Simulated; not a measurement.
# Rh4Ti4As4, PBE: a self-consistent calculation at fixed positions

Program: an electronic-structure code (development build), plane waves with its own PAW datasets. The cell is a slab in vacuum. It was generated, and needn't be a real material.

## Input

Lengths are in Å, energies in eV and positions fractional. Keys for the starting density, mixing and convergence are left out.

```yaml
crystal:
  lattice:
    - [3.928384, 0.0, 0.0]
    - [-0.292909, 9.687591, 0.0]
    - [0.0, 0.0, 12.414624]
  atoms:
    - { symbol: Rh, position: [0.238169, 0.403314, 0.295392] }
    - { symbol: Rh, position: [0.719874, 0.600371, 0.034675] }
    - { symbol: Rh, position: [0.23884, 0.820293, 0.355707] }
    - { symbol: Rh, position: [0.753792, 0.021411, 0.078626] }
    - { symbol: Ti, position: [0.266661, 0.808012, 0.103508] }
    - { symbol: Ti, position: [0.753102, 0.329152, 0.133973] }
    - { symbol: Ti, position: [0.244272, 0.104519, 0.257225] }
    - { symbol: Ti, position: [0.7348, 0.608097, 0.263811] }
    - { symbol: As, position: [0.266656, 0.164719, 0.047646] }
    - { symbol: As, position: [0.735928, 0.897421, 0.241134] }
    - { symbol: As, position: [0.245951, 0.53309, 0.142622] }
    - { symbol: As, position: [0.726925, 0.256456, 0.331684] }
kpoints:
  mp_grid: { grid: [5, 2, 1], shift: [0.5, 0.5, 0.0] }
magnetization:
  spin_polarized: false
scf:
  occupations: { method: fermi_dirac }
  lower_state_search: "off"
hamiltonian:
  pseudopotentials: { kind: paw }
  xc: pbe
basis:
  ecutwfc: 420
```

## Result

- Free energy: -55035.4779 eV per cell, -4586.2898 eV per atom (its zero depends on the PAW datasets)
- Energy extrapolated to zero smearing: -55035.2471 eV per cell
- Valence electrons: 176
- k-points at the start of the run: 5
- Spin: not polarised

Electrons near each atom are the smooth valence density's integral over a sphere (radii in Å: Rh 1.40, Ti 1.40, As 1.40). The spheres may overlap, only waves up to 11 Å⁻¹ are summed, and the values aren't ionic charges.

| Atom | Electrons |
|---|---|
| Rh 1 | 16.49 |
| Rh 2 | 16.19 |
| Rh 3 | 16.04 |
| Rh 4 | 16.39 |
| Ti 5 | 10.64 |
| Ti 6 | 10.79 |
| Ti 7 | 10.76 |
| Ti 8 | 10.75 |
| As 9 | 14.22 |
| As 10 | 14.39 |
| As 11 | 14.66 |
| As 12 | 14.30 |

Long-wave Fourier components of the smooth valence density, as its integral over the cell times exp(-iG·r), in electrons:

| h k l | d, Å | Re | Im |
|---|---|---|---|
| 0 0 1 | 12.415 | 47.9 | -122 |
| 0 1 0 | 9.688 | -0.42 | -1.58 |
| 0 1 1 | 7.637 | -2.26 | 1.81 |
| 0 1 -1 | 7.637 | 2.27 | -1.69 |
| 0 0 2 | 6.207 | -25.7 | -24.6 |
| 0 1 2 | 5.226 | 7.09 | 3.23 |
| 0 1 -2 | 5.226 | 3.49 | 2.60 |
| 0 2 0 | 4.844 | 2.29 | -0.37 |
| 0 2 1 | 4.513 | 31.4 | -29.0 |
| 0 2 -1 | 4.513 | 4.95 | -27.2 |
| 0 0 3 | 4.138 | 32.8 | -16.1 |
| 1 0 0 | 3.927 | -5.23 | -0.22 |
| 0 2 2 | 3.819 | -19.6 | -50.1 |
| 0 2 -2 | 3.819 | 18.4 | -3.54 |

This state isn't known to be the ground state.
